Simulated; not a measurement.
# Re2, HSE06: a self-consistent calculation at fixed positions

Program: an electronic-structure code (development build), plane waves with its own PAW datasets. The cell is a known structure type with other elements put in, at an estimated volume. It was generated, and needn't be a real material.

## Input

Lengths are in Å, energies in eV and positions fractional. Keys for the starting density, mixing and convergence are left out.

```yaml
crystal:
  lattice:
    - [1.39091399, 2.40913191, 0.0]
    - [-1.39091399, 2.40913191, 0.0]
    - [0.0, 0.0, 4.36210714]
  atoms:
    - { symbol: Re, position: [0.33333, 0.33334, 0.75] }
    - { symbol: Re, position: [0.66666, 0.66667, 0.25] }
kpoints:
  mp_grid: { grid: [5, 5, 3], shift: [0, 0, 0] }
magnetization:
  spin_polarized: false
scf:
  occupations: { method: fermi_dirac }
hamiltonian:
  pseudopotentials: { kind: paw }
  xc: hse06
basis:
  ecutwfc: 420
```

## Result

The hybrid ran on the mesh above. Its free energy and density were then corrected to a 7×7×4 mesh, by adding the change that a PBE run showed between the two meshes.

- Free energy: -21738.2356 eV per cell, -10869.1178 eV per atom (its zero depends on the PAW datasets)
- Valence electrons: 30
- k-points at the start of the run: 10
- Spin: not polarised

Electrons near each atom are the smooth valence density's integral over a sphere (radii in Å: Re 1.40). The spheres may overlap, only waves up to 11 Å⁻¹ are summed, and the values aren't ionic charges.

| Atom | Electrons |
|---|---|
| Re 1 | 13.99 |
| Re 2 | 13.99 |

Long-wave Fourier components of the smooth valence density, as its integral over the cell times exp(-iG·r), in electrons:

| h k l | d, Å | Re | Im |
|---|---|---|---|
| 0 1 0 | 2.409 | -6.16 | 0.00 |
| 1 0 0 | 2.409 | -6.16 | 0.00 |
| 1 1 0 | 2.409 | -6.16 | 0.00 |
| 0 0 2 | 2.181 | -10.4 | 0.00 |
| 0 1 1 | 2.109 | 8.55 | 0.00 |
| 0 1 -1 | 2.109 | -8.55 | 0.00 |
| 1 0 1 | 2.109 | 8.55 | 0.00 |
| 1 0 -1 | 2.109 | -8.55 | 0.00 |
| 1 1 1 | 2.109 | -8.55 | 0.00 |
| 1 1 -1 | 2.109 | 8.55 | 0.00 |
| 0 1 2 | 1.617 | 2.78 | 0.00 |
| 0 1 -2 | 1.617 | 2.78 | 0.00 |
| 1 0 2 | 1.617 | 2.78 | 0.00 |
| 1 0 -2 | 1.617 | 2.78 | 0.00 |

This state isn't known to be the ground state.
